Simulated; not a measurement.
# C4B2N2Be2Li2P2, PBE: a self-consistent calculation at fixed positions

Program: an electronic-structure code (development build), plane waves with its own PAW datasets. The cell is a stack of two films. It was generated, and needn't be a real material.

## Input

Lengths are in Å, energies in eV and positions fractional. Keys for the starting density, mixing and convergence are left out.

```yaml
crystal:
  lattice:
    - [3.578656, 0.053302, 0.039152]
    - [0.053636, 3.631338, 0.099995]
    - [0.115031, 0.291956, 10.744286]
  atoms:
    - { symbol: C, position: [0.361591, 0.674132, 0.20458] }
    - { symbol: C, position: [0.337838, 0.172127, 0.0445] }
    - { symbol: B, position: [0.843108, 0.176797, 0.200978] }
    - { symbol: B, position: [0.845344, 0.674389, 0.043332] }
    - { symbol: "N", position: [0.116472, 0.440394, 0.128296] }
    - { symbol: "N", position: [0.578028, 0.411829, 0.288712] }
    - { symbol: C, position: [0.59217, 0.917727, 0.122541] }
    - { symbol: C, position: [0.093351, 0.921567, 0.296122] }
    - { symbol: Be, position: [0.031369, 0.444915, 0.445467] }
    - { symbol: Be, position: [0.528181, 0.943752, 0.447274] }
    - { symbol: Li, position: [0.540084, 0.445862, 0.821288] }
    - { symbol: Li, position: [0.011301, 0.969489, 0.636596] }
    - { symbol: P, position: [0.521611, 0.451777, 0.570022] }
    - { symbol: P, position: [0.038925, 0.938801, 0.893547] }
kpoints:
  mp_grid: { grid: [5, 5, 2], shift: [0.0, 0.0, 0.5] }
magnetization:
  spin_polarized: false
scf:
  occupations: { method: fermi_dirac }
  lower_state_search: "off"
hamiltonian:
  pseudopotentials: { kind: paw }
  xc: pbe
basis:
  ecutwfc: 420
```

## Result

- Free energy: -4185.3980 eV per cell, -298.9570 eV per atom (its zero depends on the PAW datasets)
- Energy extrapolated to zero smearing: -4185.3405 eV per cell
- Valence electrons: 52
- k-points at the start of the run: 25
- Spin: not polarised

Electrons near each atom are the smooth valence density's integral over a sphere (radii in Å: C 1.06, B 1.15, N 1.02, Be 1.31, Li 1.40, P 1.39). The spheres may overlap, only waves up to 11 Å⁻¹ are summed, and the values aren't ionic charges.

| Atom | Electrons |
|---|---|
| C 1 | 4.65 |
| C 2 | 3.99 |
| B 3 | 4.13 |
| B 4 | 3.56 |
| N 5 | 5.45 |
| N 6 | 5.04 |
| C 7 | 4.78 |
| C 8 | 3.81 |
| Be 9 | 1.81 |
| Be 10 | 1.82 |
| Li 11 | 2.74 |
| Li 12 | 2.76 |
| P 13 | 4.74 |
| P 14 | 4.58 |

Long-wave Fourier components of the smooth valence density, as its integral over the cell times exp(-iG·r), in electrons:

| h k l | d, Å | Re | Im |
|---|---|---|---|
| 0 0 1 | 10.730 | 7.57 | -14.3 |
| 0 0 2 | 5.365 | -3.23 | -7.88 |
| 0 1 0 | 3.626 | -1.87 | -0.87 |
| 1 0 0 | 3.577 | -1.98 | -1.96 |
| 0 0 3 | 3.577 | -3.18 | 3.75 |
| 0 1 1 | 3.493 | 1.45 | 2.36 |
| 1 0 1 | 3.414 | 0.18 | -0.32 |
| 0 1 -1 | 3.380 | 1.45 | -1.69 |
| 1 0 -1 | 3.373 | 2.67 | -3.45 |
| 0 1 2 | 3.083 | 1.58 | 0.18 |
| 1 0 2 | 3.005 | -0.37 | -0.95 |
| 1 0 -2 | 2.949 | 2.49 | -0.12 |
| 0 1 -2 | 2.932 | 1.78 | -0.67 |
| 0 0 4 | 2.683 | -3.20 | -5.48 |

This state isn't known to be the ground state.
